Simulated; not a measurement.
# Pt4C8Co4, r2SCAN: a self-consistent calculation at fixed positions

Program: an electronic-structure code (development build), plane waves with its own PAW datasets. The cell is a known structure type with other elements put in, at an estimated volume. It was generated, and needn't be a real material.

## Input

Lengths are in Å, energies in eV and positions fractional. Keys for the starting density, mixing and convergence are left out.

```yaml
crystal:
  lattice:
    - [6.086881, 0.0, 0.0]
    - [0.0, 3.142427, 0.0]
    - [0.0, 0.0, 8.255528]
  atoms:
    - { symbol: Pt, position: [0.135, 0.25, 0.13] }
    - { symbol: Pt, position: [0.365, 0.75, 0.63] }
    - { symbol: Pt, position: [0.635, 0.25, 0.37] }
    - { symbol: Pt, position: [0.865, 0.75, 0.87] }
    - { symbol: C, position: [0.17, 0.25, 0.808] }
    - { symbol: C, position: [0.33, 0.75, 0.308] }
    - { symbol: C, position: [0.67, 0.25, 0.692] }
    - { symbol: C, position: [0.83, 0.75, 0.192] }
    - { symbol: C, position: [0.242, 0.25, 0.404] }
    - { symbol: C, position: [0.258, 0.75, 0.904] }
    - { symbol: C, position: [0.742, 0.25, 0.096] }
    - { symbol: C, position: [0.758, 0.75, 0.596] }
    - { symbol: Co, position: [0.995, 0.25, 0.62] }
    - { symbol: Co, position: [0.505, 0.75, 0.12] }
    - { symbol: Co, position: [0.495, 0.25, 0.88] }
    - { symbol: Co, position: [0.005, 0.75, 0.38] }
kpoints:
  mp_grid: { grid: [3, 6, 2], shift: [0.0, 0.5, 0.5] }
magnetization:
  spin_polarized: false
scf:
  occupations: { method: fermi_dirac }
  lower_state_search: "off"
hamiltonian:
  pseudopotentials: { kind: paw }
  xc: r2scan
basis:
  ecutwfc: 500
```

## Result

- Free energy: -72660.4351 eV per cell, -4541.2772 eV per atom (its zero depends on the PAW datasets)
- Energy extrapolated to zero smearing: -72660.2450 eV per cell
- Valence electrons: 172
- k-points at the start of the run: 6
- Spin: not polarised

Electrons near each atom are the smooth valence density's integral over a sphere (radii in Å: Pt 1.40, C 1.06, Co 1.39). The spheres may overlap, only waves up to 11 Å⁻¹ are summed, and the values aren't ionic charges.

| Atom | Electrons |
|---|---|
| Pt 1 | 17.03 |
| Pt 2 | 17.03 |
| Pt 3 | 17.03 |
| Pt 4 | 17.03 |
| C 5 | 3.76 |
| C 6 | 3.76 |
| C 7 | 3.76 |
| C 8 | 3.76 |
| C 9 | 3.65 |
| C 10 | 3.65 |
| C 11 | 3.65 |
| C 12 | 3.65 |
| Co 13 | 17.40 |
| Co 14 | 17.40 |
| Co 15 | 17.40 |
| Co 16 | 17.40 |

Long-wave Fourier components of the smooth valence density, as its integral over the cell times exp(-iG·r), in electrons:

| h k l | d, Å | Re | Im |
|---|---|---|---|
| 1 0 1 | 4.899 | -15.5 | 0.00 |
| 1 0 -1 | 4.899 | -15.5 | 0.00 |
| 0 0 2 | 4.128 | -4.45 | 0.00 |
| 1 0 2 | 3.416 | -19.3 | 0.00 |
| 1 0 -2 | 3.416 | 19.3 | 0.00 |
| 2 0 0 | 3.043 | 31.5 | 0.00 |
| 0 1 1 | 2.937 | 6.33 | 0.00 |
| 0 1 -1 | 2.937 | -6.33 | 0.00 |
| 2 0 1 | 2.856 | -25.9 | 0.00 |
| 2 0 -1 | 2.856 | 25.9 | 0.00 |
| 1 1 1 | 2.645 | -16.7 | 0.00 |
| 1 1 -1 | 2.645 | -16.7 | 0.00 |
| 1 -1 1 | 2.645 | 16.7 | 0.00 |
| 1 -1 -1 | 2.645 | 16.7 | 0.00 |

This state isn't known to be the ground state.
